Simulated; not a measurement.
# CeSn2Ni2, a composed functional +U: a self-consistent calculation at fixed positions

Program: an electronic-structure code (development build), plane waves with its own PAW datasets. The cell is a slab in vacuum. It was generated, and needn't be a real material.

## Input

Lengths are in Å, energies in eV and positions fractional. Keys for the starting density, mixing and convergence are left out.

```yaml
crystal:
  lattice:
    - [9.88778, 0.0, 0.0]
    - [0.912093, 5.7262, 0.0]
    - [0.0, 0.0, 17.92923784]
  atoms:
    - { symbol: Ce, position: [0.165478, 0.07546, 0.49664726] }
    - { symbol: Sn, position: [0.845718, 0.337477, 0.51483736] }
    - { symbol: Sn, position: [0.528776, 0.822682, 0.49080297] }
    - { symbol: Ni, position: [0.3521, 0.557788, 0.47408596] }
    - { symbol: Ni, position: [0.028308, 0.619647, 0.52591404] }
kpoints:
  mp_grid: { grid: [2, 3, 1], shift: [0.0, 0.0, 0.0] }
magnetization:
  spin_polarized: false
scf:
  occupations: { method: fermi_dirac }
hamiltonian:
  pseudopotentials: { kind: paw }
  xc: { exchange: r2scan, correlation: pbe }
  hubbard:
    projectors: all-electron-ortho-atomic
    sites:
      - { species: Ce, l: f, u: 3.62, j: 0.84 }
      - { species: Ni, l: d, u: 5.2, j: 0.64 }
efield:
  axis: 3
  dipole_correction: true
basis:
  ecutwfc: 500
```

## Result

- Free energy: -30339.5804 eV per cell, -6067.9161 eV per atom (its zero depends on the PAW datasets)
- Energy extrapolated to zero smearing: -30339.4276 eV per cell
- Valence electrons: 76
- k-points at the start of the run: 4
- Spin: not polarised

Electrons near each atom are the smooth valence density's integral over a sphere (radii in Å: Ce 1.40, Sn 1.40, Ni 1.38). The spheres may overlap, only waves up to 11 Å⁻¹ are summed, and the values aren't ionic charges.

| Atom | Electrons |
|---|---|
| Ce 1 | 9.17 |
| Sn 2 | 12.03 |
| Sn 3 | 12.01 |
| Ni 4 | 17.25 |
| Ni 5 | 17.24 |

Eigenvalues of the Hubbard occupation matrices (for one spin):

- Ce 1 4f: 0.00 0.00 0.00 0.01 0.01 0.01 0.56
- Ni 4 3d: 0.81 0.90 0.93 0.96 0.98
- Ni 5 3d: 0.82 0.90 0.92 0.96 0.97

Long-wave Fourier components of the smooth valence density, as the integral over the cell of the density times exp(-iG·r), in electrons:

| h k l | d, Å | Re | Im |
|---|---|---|---|
| 0 0 1 | 17.929 | -74.2 | 0.26 |
| 1 0 0 | 9.765 | 6.62 | -12.9 |
| 0 0 2 | 8.965 | 69.2 | -0.48 |
| 1 0 1 | 8.575 | -9.22 | 18.4 |
| 1 0 -1 | 8.575 | -3.62 | 6.82 |
| 1 0 2 | 6.604 | 11.2 | -22.8 |
| 1 0 -2 | 6.604 | 0.50 | -0.63 |
| 0 0 3 | 5.976 | -61.9 | 0.65 |
| 0 1 0 | 5.726 | -21.3 | 14.0 |
| 0 1 1 | 5.455 | 21.4 | -14.2 |
| 0 1 -1 | 5.455 | 20.2 | -13.2 |
| 1 1 0 | 5.318 | 2.45 | -5.62 |
| 1 1 1 | 5.098 | -2.81 | 2.47 |
| 1 1 -1 | 5.098 | -1.92 | 8.62 |

This state isn't known to be the ground state. Spin polarisation was switched off, and a magnetic state may lie much lower.
